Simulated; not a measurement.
# BaMoP2O8, r2SCAN: a self-consistent calculation at fixed positions

Program: an electronic-structure code (development build), plane waves with its own PAW datasets. The cell is a slab in vacuum. It was generated, and needn't be a real material.

## Input

Lengths are in Å, energies in eV and positions fractional. Keys for the starting density, mixing and convergence are left out.

```yaml
crystal:
  lattice:
    - [4.898825, 0.0, 0.0]
    - [2.017079, 4.432416, 0.0]
    - [0.0, 0.0, 23.42005247]
  atoms:
    - { symbol: Ba, position: [0.071924, 0.066999, 0.60137535] }
    - { symbol: Mo, position: [0.042855, 0.983826, 0.42073238] }
    - { symbol: P, position: [0.626356, 0.698064, 0.5055607] }
    - { symbol: P, position: [0.323999, 0.387035, 0.36415819] }
    - { symbol: O, position: [0.285888, 0.801208, 0.48385049] }
    - { symbol: O, position: [0.215382, 0.725651, 0.37168021] }
    - { symbol: O, position: [0.730175, 0.221374, 0.36293685] }
    - { symbol: O, position: [0.772199, 0.35173, 0.48908024] }
    - { symbol: O, position: [0.764332, 0.802625, 0.44110027] }
    - { symbol: O, position: [0.253874, 0.264685, 0.41342864] }
    - { symbol: O, position: [0.769278, 0.706731, 0.55994633] }
    - { symbol: O, position: [0.324791, 0.365886, 0.63706315] }
kpoints:
  mp_grid: { grid: [4, 4, 1], shift: [0.5, 0.5, 0.0] }
magnetization:
  spin_polarized: false
scf:
  occupations: { method: fermi_dirac }
  lower_state_search: "off"
hamiltonian:
  pseudopotentials: { kind: paw }
  xc: r2scan
efield:
  axis: 3
  dipole_correction: true
  amplitude: -0.238
basis:
  ecutwfc: 500
```

## Result

- Free energy: -16997.3726 eV per cell, -1416.4477 eV per atom (its zero depends on the PAW datasets)
- Energy extrapolated to zero smearing: -16997.2285 eV per cell
- Valence electrons: 82
- k-points at the start of the run: 8
- Spin: not polarised

Electrons near each atom are the smooth valence density's integral over a sphere (radii in Å: Ba 1.40, Mo 1.40, P 1.39, O 0.95). The spheres may overlap, only waves up to 11 Å⁻¹ are summed, and the values aren't ionic charges.

| Atom | Electrons |
|---|---|
| Ba 1 | 7.33 |
| Mo 2 | 13.80 |
| P 3 | 8.53 |
| P 4 | 8.14 |
| O 5 | 5.93 |
| O 6 | 6.19 |
| O 7 | 5.67 |
| O 8 | 5.86 |
| O 9 | 5.72 |
| O 10 | 6.09 |
| O 11 | 5.91 |
| O 12 | 5.43 |

Long-wave Fourier components of the smooth valence density, as its integral over the cell times exp(-iG·r), in electrons:

| h k l | d, Å | Re | Im |
|---|---|---|---|
| 0 0 1 | 23.420 | -68.1 | -12.6 |
| 0 0 2 | 11.710 | 34.7 | 19.5 |
| 0 0 3 | 7.807 | -0.45 | -18.8 |
| 0 0 4 | 5.855 | -18.6 | 12.8 |
| 0 0 5 | 4.684 | 18.5 | -5.99 |
| 1 0 0 | 4.459 | 10.2 | -5.01 |
| 0 1 0 | 4.432 | 6.78 | 0.63 |
| 1 0 1 | 4.380 | -9.73 | -1.01 |
| 1 0 -1 | 4.380 | -8.44 | 4.50 |
| 0 1 1 | 4.355 | -5.95 | -7.27 |
| 0 1 -1 | 4.355 | -7.05 | 0.50 |
| 1 0 2 | 4.167 | 8.17 | 10.5 |
| 1 0 -2 | 4.167 | 3.21 | 1.06 |
| 0 1 2 | 4.145 | 4.44 | 16.0 |

This state isn't known to be the ground state.
